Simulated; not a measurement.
# AlB2Zn2, r2SCAN: a self-consistent calculation at fixed positions

Program: an electronic-structure code (development build), plane waves with its own PAW datasets. The cell is a known structure type with other elements put in, then strained and with its atoms displaced. It was generated, and needn't be a real material.

## Input

Lengths are in Å, energies in eV and positions fractional. Keys for the starting density, mixing and convergence are left out.

```yaml
crystal:
  lattice:
    - [2.913244, 0.012283, -0.002105]
    - [1.433318, -5.536336, -0.062372]
    - [0.002084, -0.031988, -2.907395]
  atoms:
    - { symbol: Al, position: [0.033389, 0.006306, 0.947529] }
    - { symbol: B, position: [0.148963, 0.579933, 0.01045] }
    - { symbol: B, position: [0.785197, 0.394412, 0.992664] }
    - { symbol: Zn, position: [0.419092, 0.290895, 0.527081] }
    - { symbol: Zn, position: [0.624846, 0.712373, 0.510646] }
kpoints:
  mp_grid: { grid: [6, 3, 6], shift: [0.0, 0.0, 0.5] }
magnetization:
  spin_polarized: false
scf:
  occupations: { method: fermi_dirac, width: 0.0492 }
  lower_state_search: "off"
hamiltonian:
  pseudopotentials: { kind: paw }
  xc: r2scan
basis:
  ecutwfc: 500
```

## Result

- Free energy: -7500.4870 eV per cell, -1500.0974 eV per atom (its zero depends on the PAW datasets)
- Energy extrapolated to zero smearing: -7500.4810 eV per cell
- Valence electrons: 33
- k-points at the start of the run: 54
- Spin: not polarised

Electrons near each atom are the smooth valence density's integral over a sphere (radii in Å: Al 1.40, B 1.15, Zn 1.40). The spheres may overlap, only waves up to 11 Å⁻¹ are summed, and the values aren't ionic charges.

| Atom | Electrons |
|---|---|
| Al 1 | 2.60 |
| B 2 | 3.41 |
| B 3 | 3.54 |
| Zn 4 | 12.37 |
| Zn 5 | 12.09 |

Long-wave Fourier components of the smooth valence density, as its integral over the cell times exp(-iG·r), in electrons:

| h k l | d, Å | Re | Im |
|---|---|---|---|
| 0 1 0 | 5.541 | -7.31 | -0.36 |
| 0 0 1 | 2.907 | -13.3 | 2.12 |
| 1 0 0 | 2.823 | -11.5 | 1.99 |
| 1 1 0 | 2.812 | -5.51 | 0.94 |
| 0 2 0 | 2.771 | -12.9 | 0.44 |
| 0 1 1 | 2.598 | 2.88 | -0.68 |
| 0 1 -1 | 2.551 | 1.16 | 0.04 |
| 1 -1 0 | 2.297 | 9.44 | -1.62 |
| 1 2 0 | 2.278 | 12.7 | -2.66 |
| 1 0 -1 | 2.029 | 10.4 | 0.02 |
| 1 1 1 | 2.028 | 4.35 | -1.12 |
| 0 2 1 | 2.028 | 11.1 | -1.50 |
| 1 0 1 | 2.021 | 10.6 | -2.63 |
| 1 1 -1 | 2.014 | 5.57 | -0.09 |

This state isn't known to be the ground state.
